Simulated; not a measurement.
# Dy2Ge2, PBE: a self-consistent calculation at fixed positions

Program: an electronic-structure code (development build), plane waves with its own PAW datasets. The cell is disordered. It was generated, and needn't be a real material.

## Input

Lengths are in Å, energies in eV and positions fractional. Keys for the starting density, mixing and convergence are left out.

```yaml
crystal:
  lattice:
    - [5.188931, 0.33928, -0.294405]
    - [-0.645272, 3.708123, -0.006739]
    - [-0.415331, -0.884445, 4.943555]
  atoms:
    - { symbol: Dy, position: [0.901474, 0.532192, 0.100818] }
    - { symbol: Dy, position: [0.401339, 0.16371, 0.314433] }
    - { symbol: Ge, position: [0.373639, 0.541301, 0.851099] }
    - { symbol: Ge, position: [0.754435, 0.884241, 0.668758] }
kpoints:
  mp_grid: { grid: [4, 5, 4], shift: [0.5, 0.0, 0.5] }
magnetization:
  spin_polarized: false
scf:
  occupations: { method: fermi_dirac }
  lower_state_search: "off"
hamiltonian:
  pseudopotentials: { kind: paw }
  xc: pbe
basis:
  ecutwfc: 420
```

## Result

- Free energy: -29794.6106 eV per cell, -7448.6527 eV per atom (its zero depends on the PAW datasets)
- Energy extrapolated to zero smearing: -29793.9176 eV per cell
- Valence electrons: 68
- k-points at the start of the run: 40
- Spin: not polarised

Electrons near each atom are the smooth valence density's integral over a sphere (radii in Å: Dy 1.40, Ge 1.40). The spheres may overlap, only waves up to 11 Å⁻¹ are summed, and the values aren't ionic charges.

| Atom | Electrons |
|---|---|
| Dy 1 | 18.05 |
| Dy 2 | 18.04 |
| Ge 3 | 12.98 |
| Ge 4 | 12.95 |

Long-wave Fourier components of the smooth valence density, as its integral over the cell times exp(-iG·r), in electrons:

| h k l | d, Å | Re | Im |
|---|---|---|---|
| 1 0 0 | 5.104 | -8.17 | 3.48 |
| 0 0 1 | 4.902 | 8.05 | -4.58 |
| 1 0 -1 | 3.879 | 15.9 | 2.15 |
| 0 1 0 | 3.682 | -9.10 | 0.51 |
| 1 0 1 | 3.270 | 3.25 | -1.71 |
| 0 1 -1 | 3.236 | -5.93 | 4.81 |
| 1 -1 0 | 3.195 | 3.90 | -6.79 |
| 1 1 0 | 2.813 | -20.1 | 11.8 |
| 1 -1 1 | 2.740 | -35.3 | 12.1 |
| 1 1 -1 | 2.726 | 11.5 | -23.9 |
| 0 1 1 | 2.719 | -35.1 | 4.48 |
| 1 -1 -1 | 2.618 | 20.2 | -13.5 |
| 2 0 0 | 2.552 | -1.60 | 30.4 |
| 0 0 2 | 2.451 | -11.0 | -1.69 |

This state isn't known to be the ground state.
